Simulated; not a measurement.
# CdTiO3, PBE +U with spin-orbit coupling: a self-consistent calculation at fixed positions

Program: an electronic-structure code (development build), plane waves with its own PAW datasets. The cell is strained, with displaced atoms. It was generated, and needn't be a real material.

## Input

Lengths are in Å, energies in eV and positions fractional. Keys for the starting density, mixing and convergence are left out.

```yaml
crystal:
  lattice:
    - [3.784579, 0.042677, -0.014048]
    - [0.042677, 3.772244, 0.00765]
    - [-0.014048, 0.00765, 3.7985]
  atoms:
    - { symbol: Cd, position: [0.007939, 0.988371, 0.940695] }
    - { symbol: Ti, position: [0.574373, 0.514572, 0.509645], spin: 1, spin_axis: [0.99993, 0.01128, -0.00371] }
    - { symbol: O, position: [0.995741, 0.001653, 0.479007] }
    - { symbol: O, position: [0.497796, 0.994187, 0.00674] }
    - { symbol: O, position: [0.015166, 0.524133, 0.975536] }
kpoints:
  mp_grid: { grid: [5, 5, 5], shift: [0.0, 0.5, 0.0] }
magnetization:
  noncollinear: true
  spin_orbit: true
scf:
  occupations: { method: gaussian, width: 0.2862 }
hamiltonian:
  pseudopotentials: { kind: paw_fr }
  xc: pbe
  hubbard:
    projectors: all-electron-ortho-atomic
    sites: [{ species: Ti, l: d, u_eff: 3.04 }]
basis:
  ecutwfc: 420
```

## Result

- Free energy: -12449.2542 eV per cell, -2489.8508 eV per atom (its zero depends on the PAW datasets)
- Energy extrapolated to zero smearing: -12449.2065 eV per cell
- Valence electrons: 50
- k-points at the start of the run: 125
- Spin: spinor wavefunctions
- Total spin moment of the cell: about (1.5, 0.0, 0.0) μB

Electrons near each atom are the smooth valence density's integral over a sphere (radii in Å: Cd 1.40, Ti 1.40, O 0.95). The spheres may overlap, only waves up to 11 Å⁻¹ are summed, and the values aren't ionic charges. The spin moments are the program's own, under a smooth weight round each atom that overlaps its neighbours', so an atom can show some of a neighbour's spin and they needn't add up to the total.

| Atom | Electrons | Spin moment (x, y, z), μB |
|---|---|---|
| Cd 1 | 20.91 | -0.01, 0.00, 0.00 |
| Ti 2 | 10.31 | 1.32, 0.02, -0.01 |
| O 3 | 5.83 | -0.01, 0.00, 0.00 |
| O 4 | 5.77 | 0.00, 0.00, 0.00 |
| O 5 | 5.83 | -0.01, 0.00, 0.00 |

Eigenvalues of the Hubbard occupation matrices (spin and orbital together):

- Ti 2 3d: 0.05 0.06 0.07 0.08 0.08 0.09 0.10 0.10 0.70 0.98

Long-wave Fourier components of the smooth valence density, as the integral over the cell of the density times exp(-iG·r), in electrons:

| h k l | d, Å | Re | Im |
|---|---|---|---|
| 0 0 1 | 3.798 | 10.8 | 5.94 |
| 1 0 0 | 3.784 | 12.8 | 2.65 |
| 0 1 0 | 3.772 | 11.9 | 2.76 |
| 1 1 0 | 2.702 | 13.9 | -2.40 |
| 1 0 -1 | 2.691 | 13.0 | -8.52 |
| 0 1 1 | 2.682 | 13.5 | 3.73 |
| 0 1 -1 | 2.671 | 14.4 | -1.67 |
| 1 0 1 | 2.671 | 13.1 | 0.25 |
| 1 -1 0 | 2.642 | 14.0 | -3.86 |
| 1 1 -1 | 2.204 | -5.07 | 0.49 |
| 1 1 1 | 2.199 | -5.15 | 6.93 |
| 1 -1 -1 | 2.177 | -6.24 | -2.58 |
| 1 -1 1 | 2.160 | -4.97 | 3.73 |
| 0 0 2 | 1.899 | 19.2 | 6.69 |

This state isn't known to be the ground state.
